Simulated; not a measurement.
# I2Li2O4H8, PBE: a self-consistent calculation at fixed positions

Program: an electronic-structure code (development build), plane waves with its own PAW datasets. The cell is strained, with displaced atoms. It was generated, and needn't be a real material.

## Input

Lengths are in Å, energies in eV and positions fractional. Keys for the starting density, mixing and convergence are left out.

```yaml
crystal:
  lattice:
    - [5.328745, 0.032712, 0.056426]
    - [2.647615, 6.481922, -0.065699]
    - [1.180282, 3.086813, 5.987779]
  atoms:
    - { symbol: I, position: [0.253522, 0.128482, 0.223515] }
    - { symbol: I, position: [0.74263, 0.867345, 0.778929] }
    - { symbol: Li, position: [0.29575, 0.403532, 0.486404] }
    - { symbol: Li, position: [0.702091, 0.597427, 0.515522] }
    - { symbol: O, position: [0.984768, 0.708396, 0.307525] }
    - { symbol: O, position: [0.016627, 0.291094, 0.690123] }
    - { symbol: O, position: [0.611402, 0.480276, 0.307187] }
    - { symbol: O, position: [0.391547, 0.516152, 0.691765] }
    - { symbol: H, position: [0.978479, 0.707129, 0.170247] }
    - { symbol: H, position: [0.019675, 0.293896, 0.830516] }
    - { symbol: H, position: [0.067352, 0.815909, 0.291025] }
    - { symbol: H, position: [0.929922, 0.184121, 0.712063] }
    - { symbol: H, position: [0.564311, 0.630142, 0.169917] }
    - { symbol: H, position: [0.430985, 0.372856, 0.825775] }
    - { symbol: H, position: [0.730373, 0.36185, 0.262149] }
    - { symbol: H, position: [0.267582, 0.642336, 0.732366] }
kpoints:
  mp_grid: { grid: [4, 3, 3], shift: [0.5, 0.0, 0.0] }
magnetization:
  spin_polarized: false
scf:
  occupations: { method: fermi_dirac }
  lower_state_search: "off"
hamiltonian:
  pseudopotentials: { kind: paw }
  xc: pbe
basis:
  ecutwfc: 420
```

## Result

- Free energy: -17839.3513 eV per cell, -1114.9595 eV per atom (its zero depends on the PAW datasets)
- Energy extrapolated to zero smearing: -17839.3513 eV per cell
- Valence electrons: 72
- k-points at the start of the run: 18
- Spin: not polarised

Electrons near each atom are the smooth valence density's integral over a sphere (radii in Å: I 1.40, Li 1.40, O 0.95, H 0.66). The spheres may overlap, only waves up to 11 Å⁻¹ are summed, and the values aren't ionic charges.

| Atom | Electrons |
|---|---|
| I 1 | 15.13 |
| I 2 | 15.13 |
| Li 3 | 3.23 |
| Li 4 | 3.21 |
| O 5 | 6.05 |
| O 6 | 6.03 |
| O 7 | 5.99 |
| O 8 | 6.00 |
| H 9 | 1.09 |
| H 10 | 1.03 |
| H 11 | 1.05 |
| H 12 | 1.05 |
| H 13 | 0.97 |
| H 14 | 1.06 |
| H 15 | 1.02 |
| H 16 | 0.94 |

Long-wave Fourier components of the smooth valence density, as its integral over the cell times exp(-iG·r), in electrons:

| h k l | d, Å | Re | Im |
|---|---|---|---|
| 0 0 1 | 6.019 | -6.97 | -0.06 |
| 0 1 0 | 5.790 | 0.04 | 0.17 |
| 0 1 1 | 5.600 | 1.88 | 0.00 |
| 1 0 0 | 4.921 | 1.45 | 0.01 |
| 1 1 0 | 4.608 | -14.4 | -0.49 |
| 1 1 1 | 4.520 | -17.1 | -0.39 |
| 1 0 1 | 3.816 | -16.0 | -0.14 |
| 1 0 -1 | 3.804 | 15.9 | 0.60 |
| 0 1 -1 | 3.471 | 16.9 | 0.48 |
| 1 2 1 | 3.354 | 0.77 | 0.09 |
| 0 1 2 | 3.349 | -17.0 | 0.19 |
| 1 -1 0 | 3.242 | 23.6 | -0.12 |
| 0 2 1 | 3.231 | -25.1 | -0.44 |
| 1 -1 -1 | 3.204 | 30.3 | -0.12 |

This state isn't known to be the ground state.
